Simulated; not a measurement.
# H2O4In2, a composed functional: a self-consistent calculation at fixed positions

Program: an electronic-structure code (development build), plane waves with its own PAW datasets. The cell is strained, with displaced atoms. It was generated, and needn't be a real material.

## Input

Lengths are in Å, energies in eV and positions fractional. Keys for the starting density, mixing and convergence are left out.

```yaml
crystal:
  lattice:
    - [5.157533, -0.017265, 0.106097]
    - [-0.014967, 4.565941, -0.04581]
    - [0.065957, -0.03285, 3.203684]
  atoms:
    - { symbol: H, position: [0.511672, 0.203756, 0.008131] }
    - { symbol: H, position: [0.025401, 0.800081, 0.506116] }
    - { symbol: O, position: [0.636247, 0.980275, 0.009597] }
    - { symbol: O, position: [0.154153, 0.985957, 0.496686] }
    - { symbol: O, position: [0.333522, 0.499529, 0.996368] }
    - { symbol: O, position: [0.854009, 0.535485, 0.513852] }
    - { symbol: In, position: [0.962429, 0.229004, 0.016863] }
    - { symbol: In, position: [0.508388, 0.742005, 0.467941] }
kpoints:
  mp_grid: { grid: [2, 3, 4], shift: [0, 0, 0] }
magnetization:
  spin_polarized: false
scf:
  occupations: { method: fermi_dirac }
hamiltonian:
  pseudopotentials: { kind: paw }
  xc:
    exchange: pbe
    correlation: pbe
    exx: { coeff: 0.211, omega: 0.321 }
basis:
  ecutwfc: 420
```

## Result

The hybrid ran on the mesh above. Its free energy and density were then corrected to a 4×4×6 mesh, by adding the change that a PBE run showed between the two meshes.

- Free energy: -13502.1256 eV per cell, -1687.7657 eV per atom (its zero depends on the PAW datasets)
- Valence electrons: 52
- k-points at the start of the run: 14
- Spin: not polarised

Electrons near each atom are the smooth valence density's integral over a sphere (radii in Å: H 0.66, O 0.95, In 1.40). The spheres may overlap, only waves up to 11 Å⁻¹ are summed, and the values aren't ionic charges.

| Atom | Electrons |
|---|---|
| H 1 | 0.64 |
| H 2 | 0.87 |
| O 3 | 5.90 |
| O 4 | 5.87 |
| O 5 | 5.70 |
| O 6 | 5.76 |
| In 7 | 11.66 |
| In 8 | 12.04 |

Long-wave Fourier components of the smooth valence density, as the integral over the cell of the density times exp(-iG·r), in electrons:

| h k l | d, Å | Re | Im |
|---|---|---|---|
| 1 0 0 | 5.154 | -0.17 | 2.04 |
| 0 1 0 | 4.565 | 1.08 | 2.42 |
| 1 -1 0 | 3.428 | 0.00 | 15.0 |
| 1 1 0 | 3.407 | 1.29 | -14.4 |
| 0 0 1 | 3.201 | 0.10 | -2.28 |
| 1 0 1 | 2.771 | 2.90 | 2.02 |
| 1 0 -1 | 2.671 | 2.46 | 0.01 |
| 0 1 -1 | 2.646 | 0.52 | -14.1 |
| 0 1 1 | 2.597 | 1.62 | -15.4 |
| 2 0 0 | 2.577 | 8.12 | 1.73 |
| 1 -1 1 | 2.391 | 0.24 | 13.2 |
| 1 1 1 | 2.347 | -0.07 | 11.0 |
| 1 1 -1 | 2.319 | 2.97 | 11.4 |
| 1 -1 -1 | 2.292 | -3.97 | 12.7 |

This state isn't known to be the ground state.
